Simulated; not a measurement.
# SbTm, PBE: a self-consistent calculation at fixed positions

Program: an electronic-structure code (development build), plane waves with its own PAW datasets. The cell is a known structure type with other elements put in, then strained and with its atoms displaced. It was generated, and needn't be a real material.

## Input

Lengths are in Å, energies in eV and positions fractional. Keys for the starting density, mixing and convergence are left out.

```yaml
crystal:
  lattice:
    - [0.133489, 3.13881, 3.260992]
    - [3.224427, 0.062457, 3.332024]
    - [3.105965, 3.091379, 0.18092]
  atoms:
    - { symbol: Sb, position: [0.106899, 0.910585, 0.974331] }
    - { symbol: Tm, position: [0.448099, 0.508584, 0.509647] }
kpoints:
  mp_grid: { grid: [5, 5, 5], shift: [0.5, 0.0, 0.5] }
magnetization:
  spin_polarized: false
scf:
  occupations: { method: fermi_dirac }
  lower_state_search: "off"
hamiltonian:
  pseudopotentials: { kind: paw }
  xc: pbe
basis:
  ecutwfc: 420
```

## Result

- Free energy: -19396.9014 eV per cell, -9698.4507 eV per atom (its zero depends on the PAW datasets)
- Energy extrapolated to zero smearing: -19396.7095 eV per cell
- Valence electrons: 38
- k-points at the start of the run: 63
- Spin: not polarised

Electrons near each atom are the smooth valence density's integral over a sphere (radii in Å: Sb 1.40, Tm 1.40). The spheres may overlap, only waves up to 11 Å⁻¹ are summed, and the values aren't ionic charges.

| Atom | Electrons |
|---|---|
| Sb 1 | 13.29 |
| Tm 2 | 20.90 |

Long-wave Fourier components of the smooth valence density, as its integral over the cell times exp(-iG·r), in electrons:

| h k l | d, Å | Re | Im |
|---|---|---|---|
| 1 1 1 | 3.753 | -6.68 | -3.16 |
| 0 1 0 | 3.656 | -8.61 | 6.49 |
| 1 0 0 | 3.550 | -8.31 | -11.9 |
| 0 0 1 | 3.480 | -7.10 | 2.64 |
| 1 1 0 | 3.197 | 25.0 | 3.35 |
| 0 1 1 | 3.091 | 22.7 | 4.21 |
| 1 0 1 | 3.083 | 23.3 | -0.27 |
| 1 2 1 | 2.316 | 18.7 | 6.03 |
| 2 1 1 | 2.258 | 16.6 | 2.77 |
| 1 1 2 | 2.186 | 18.7 | 3.24 |
| 0 1 -1 | 2.182 | 18.5 | 2.60 |
| 1 -1 0 | 2.180 | 13.8 | -1.39 |
| 1 0 -1 | 2.139 | 15.8 | 0.00 |
| 2 2 1 | 1.980 | -4.55 | -5.71 |

This state isn't known to be the ground state.
